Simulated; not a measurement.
# Sr4Cu6S3O4, a composed functional: a self-consistent calculation at fixed positions

Program: an electronic-structure code (development build), plane waves with its own PAW datasets. The cell is a crystal's, with a point defect. It was generated, and needn't be a real material.

## Input

Lengths are in Å, energies in eV and positions fractional. Keys for the starting density, mixing and convergence are left out.

```yaml
crystal:
  lattice:
    - [-0.01087, 7.626019, 0.005075]
    - [3.801992, -0.005435, 0.005556]
    - [1.890804, -1.915119, -8.828673]
  atoms:
    - { symbol: Sr, position: [0.207661, 0.594241, 0.818436] }
    - { symbol: Sr, position: [0.709781, 0.659369, 0.792737] }
    - { symbol: Sr, position: [0.309568, 0.379996, 0.171391] }
    - { symbol: Sr, position: [0.799292, 0.411707, 0.170898] }
    - { symbol: Cu, position: [0.999314, 0.986212, 0.985589] }
    - { symbol: Cu, position: [0.486148, 0.044854, 0.001651] }
    - { symbol: S, position: [0.897858, 0.137195, 0.655186] }
    - { symbol: S, position: [0.436985, 0.205783, 0.679786] }
    - { symbol: S, position: [0.075919, 0.818562, 0.360434] }
    - { symbol: Cu, position: [0.872553, 0.72636, 0.524353] }
    - { symbol: Cu, position: [0.371056, 0.807186, 0.468461] }
    - { symbol: Cu, position: [0.628625, 0.25295, 0.474468] }
    - { symbol: Cu, position: [0.08619, 0.269807, 0.512545] }
    - { symbol: O, position: [0.976346, 0.518097, 0.019376] }
    - { symbol: O, position: [0.504259, 0.491037, 0.9886] }
    - { symbol: O, position: [0.237204, 0.993386, 0.99225] }
    - { symbol: O, position: [0.736528, 0.966043, 0.9992] }
kpoints:
  mp_grid: { grid: [3, 5, 2], shift: [0.5, 0.5, 0.5] }
magnetization:
  spin_polarized: false
scf:
  occupations: { method: fermi_dirac }
  lower_state_search: "off"
hamiltonian:
  pseudopotentials: { kind: paw }
  xc: { exchange: r2scan, correlation: pbe }
basis:
  ecutwfc: 500
```

## Result

- Free energy: -59005.0651 eV per cell, -3470.8862 eV per atom (its zero depends on the PAW datasets)
- Energy extrapolated to zero smearing: -59005.0149 eV per cell
- Valence electrons: 196
- k-points at the start of the run: 15
- Spin: not polarised

Electrons near each atom are the smooth valence density's integral over a sphere (radii in Å: Sr 1.40, Cu 1.40, S 1.32, O 0.95). The spheres may overlap, only waves up to 11 Å⁻¹ are summed, and the values aren't ionic charges.

| Atom | Electrons |
|---|---|
| Sr 1 | 8.20 |
| Sr 2 | 8.22 |
| Sr 3 | 8.18 |
| Sr 4 | 8.35 |
| Cu 5 | 19.62 |
| Cu 6 | 19.80 |
| S 7 | 5.85 |
| S 8 | 5.44 |
| S 9 | 5.58 |
| Cu 10 | 19.01 |
| Cu 11 | 18.43 |
| Cu 12 | 18.47 |
| Cu 13 | 18.91 |
| O 14 | 5.84 |
| O 15 | 5.86 |
| O 16 | 5.85 |
| O 17 | 5.75 |

Long-wave Fourier components of the smooth valence density, as its integral over the cell times exp(-iG·r), in electrons:

| h k l | d, Å | Re | Im |
|---|---|---|---|
| 0 0 1 | 8.830 | -6.98 | 5.50 |
| 1 0 0 | 7.452 | 6.64 | 2.18 |
| 1 0 -1 | 6.404 | -2.12 | -8.60 |
| 1 0 1 | 5.179 | -9.82 | 0.02 |
| 0 0 2 | 4.415 | 95.0 | 1.17 |
| 1 0 -2 | 4.211 | -3.93 | 10.1 |
| 2 0 -1 | 3.728 | 10.8 | -0.24 |
| 2 0 0 | 3.726 | 23.1 | 8.84 |
| 0 1 0 | 3.719 | 19.3 | -4.27 |
| 0 1 1 | 3.715 | 13.0 | 2.56 |
| 1 0 2 | 3.488 | 11.1 | -6.50 |
| 1 -1 -1 | 3.390 | 15.4 | -13.8 |
| 1 1 0 | 3.384 | -3.63 | 2.21 |
| 1 -1 0 | 3.274 | -5.26 | -13.7 |

This state isn't known to be the ground state.
